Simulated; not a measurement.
# Sr2Ga2O6, PBE with spin-orbit coupling: a self-consistent calculation at fixed positions

Program: an electronic-structure code (development build), plane waves with its own PAW datasets. The cell is a known structure type with other elements put in, then strained and with its atoms displaced. It was generated, and needn't be a real material.

## Input

Lengths are in Å, energies in eV and positions fractional. Keys for the starting density, mixing and convergence are left out.

```yaml
crystal:
  lattice:
    - [-0.025044, 5.48685, 0.062087]
    - [5.47594, -0.025044, 0.025488]
    - [2.707402, 2.686944, -3.838621]
  atoms:
    - { symbol: Sr, position: [0.738699, 0.257363, 0.504471] }
    - { symbol: Sr, position: [0.25964, 0.758481, 0.50563] }
    - { symbol: Ga, position: [0.995237, 0.999491, 0.011946] }
    - { symbol: Ga, position: [0.489875, 0.48911, 0.029249] }
    - { symbol: O, position: [0.248202, 0.252647, 0.50124] }
    - { symbol: O, position: [0.780366, 0.760395, 0.49754] }
    - { symbol: O, position: [0.242331, 0.279421, 0.013694] }
    - { symbol: O, position: [0.235066, 0.745845, 0.022384] }
    - { symbol: O, position: [0.789947, 0.755018, 0.972176] }
    - { symbol: O, position: [0.756331, 0.244419, 0.96125] }
kpoints:
  mp_grid: { grid: [4, 4, 5], shift: [0.5, 0.0, 0.5] }
magnetization:
  noncollinear: true
  spin_orbit: true
scf:
  occupations: { method: fermi_dirac }
hamiltonian:
  pseudopotentials: { kind: paw_fr }
  xc: pbe
basis:
  ecutwfc: 420
```

## Result

- Free energy: -18064.3792 eV per cell, -1806.4379 eV per atom (its zero depends on the PAW datasets)
- Energy extrapolated to zero smearing: -18064.2372 eV per cell
- Valence electrons: 82
- k-points at the start of the run: 40
- Spin: spinor wavefunctions, with every site's spin moment under 0.01 μB

Electrons near each atom are the smooth valence density's integral over a sphere (radii in Å: Sr 1.40, Ga 1.40, O 0.95). The spheres may overlap, only waves up to 11 Å⁻¹ are summed, and the values aren't ionic charges.

| Atom | Electrons |
|---|---|
| Sr 1 | 8.07 |
| Sr 2 | 8.06 |
| Ga 3 | 13.39 |
| Ga 4 | 13.36 |
| O 5 | 5.71 |
| O 6 | 5.65 |
| O 7 | 5.68 |
| O 8 | 5.66 |
| O 9 | 5.66 |
| O 10 | 5.67 |

Long-wave Fourier components of the smooth valence density, as its integral over the cell times exp(-iG·r), in electrons:

| h k l | d, Å | Re | Im |
|---|---|---|---|
| 1 0 0 | 4.529 | 2.54 | -0.61 |
| 0 1 0 | 4.495 | -0.44 | -0.64 |
| 0 1 1 | 4.455 | -0.30 | 0.78 |
| 1 0 1 | 4.433 | -1.10 | 0.75 |
| 1 -1 0 | 3.893 | 18.1 | -0.84 |
| 0 0 1 | 3.881 | 17.8 | -1.29 |
| 1 1 1 | 3.857 | 18.2 | 1.48 |
| 1 1 0 | 2.768 | 17.3 | 4.44 |
| 1 -1 -1 | 2.762 | 16.6 | 3.76 |
| 2 0 1 | 2.743 | 16.9 | -1.82 |
| 0 2 1 | 2.738 | 17.5 | -2.28 |
| 1 -1 1 | 2.736 | 16.8 | -1.44 |
| 1 1 2 | 2.706 | 16.1 | -0.57 |
| 1 0 -1 | 2.361 | 3.66 | -1.31 |

A later search on this cell and these settings reached a state 2.1 meV per atom lower, so the state above isn't the ground state.
